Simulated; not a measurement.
# Al4Ti4Cu8, PBE: a self-consistent calculation at fixed positions

Program: an electronic-structure code (development build), plane waves with its own PAW datasets. The cell is strained, with displaced atoms. It was generated, and needn't be a real material.

## Input

Lengths are in Å, energies in eV and positions fractional. Keys for the starting density, mixing and convergence are left out.

```yaml
crystal:
  lattice:
    - [-2.908772, 0.035247, 3.069847]
    - [2.933696, -5.830487, 3.024277]
    - [2.837742, 5.805027, 3.06931]
  atoms:
    - { symbol: Al, position: [0.992841, 0.998233, 0.014031] }
    - { symbol: Al, position: [0.985914, 0.50615, 0.503732] }
    - { symbol: Al, position: [0.45597, 0.004801, 0.503219] }
    - { symbol: Al, position: [0.471133, 0.490863, 0.0107] }
    - { symbol: Ti, position: [0.014818, 0.260382, 0.749698] }
    - { symbol: Ti, position: [0.988729, 0.76202, 0.2485] }
    - { symbol: Ti, position: [0.545697, 0.245356, 0.265283] }
    - { symbol: Ti, position: [0.51474, 0.738439, 0.764304] }
    - { symbol: Cu, position: [0.011458, 0.128397, 0.359765] }
    - { symbol: Cu, position: [0.974335, 0.646212, 0.885408] }
    - { symbol: Cu, position: [0.511107, 0.128893, 0.856471] }
    - { symbol: Cu, position: [0.513377, 0.608484, 0.380719] }
    - { symbol: Cu, position: [0.008598, 0.371966, 0.123267] }
    - { symbol: Cu, position: [0.07483, 0.864887, 0.61461] }
    - { symbol: Cu, position: [0.513643, 0.394757, 0.602355] }
    - { symbol: Cu, position: [0.486241, 0.878215, 0.121615] }
kpoints:
  mp_grid: { grid: [4, 3, 3], shift: [0.0, 0.0, 0.5] }
magnetization:
  spin_polarized: false
scf:
  occupations: { method: fermi_dirac }
  lower_state_search: "off"
hamiltonian:
  pseudopotentials: { kind: paw }
  xc: pbe
basis:
  ecutwfc: 420
```

## Result

- Free energy: -65152.6413 eV per cell, -4072.0401 eV per atom (its zero depends on the PAW datasets)
- Energy extrapolated to zero smearing: -65152.5374 eV per cell
- Valence electrons: 212
- k-points at the start of the run: 19
- Spin: not polarised

Electrons near each atom are the smooth valence density's integral over a sphere (radii in Å: Al 1.40, Ti 1.40, Cu 1.40). The spheres may overlap, only waves up to 11 Å⁻¹ are summed, and the values aren't ionic charges.

| Atom | Electrons |
|---|---|
| Al 1 | 2.57 |
| Al 2 | 2.64 |
| Al 3 | 2.61 |
| Al 4 | 2.44 |
| Ti 5 | 11.09 |
| Ti 6 | 11.17 |
| Ti 7 | 11.29 |
| Ti 8 | 11.23 |
| Cu 9 | 19.10 |
| Cu 10 | 19.06 |
| Cu 11 | 18.86 |
| Cu 12 | 19.01 |
| Cu 13 | 18.95 |
| Cu 14 | 18.99 |
| Cu 15 | 19.14 |
| Cu 16 | 19.04 |

Long-wave Fourier components of the smooth valence density, as the integral over the cell of the density times exp(-iG·r), in electrons:

| h k l | d, Å | Re | Im |
|---|---|---|---|
| 0 1 0 | 6.822 | -2.18 | 1.45 |
| 0 0 1 | 6.778 | -2.00 | -2.77 |
| 0 1 -1 | 5.817 | 8.55 | 4.01 |
| 1 0 0 | 4.222 | -1.43 | -1.58 |
| 0 1 1 | 4.190 | 0.37 | 1.84 |
| 1 0 1 | 3.674 | 8.31 | 0.77 |
| 1 1 0 | 3.646 | 6.59 | -8.46 |
| 1 -1 0 | 3.537 | -1.15 | -9.05 |
| 0 2 -1 | 3.529 | -10.1 | 3.07 |
| 0 1 -2 | 3.510 | -10.4 | 5.45 |
| 1 0 -1 | 3.500 | 2.57 | 8.96 |
| 1 -1 1 | 3.445 | -22.8 | 3.44 |
| 0 2 0 | 3.411 | -28.9 | 0.91 |
| 1 1 -1 | 3.390 | -37.0 | 4.82 |

This state isn't known to be the ground state.
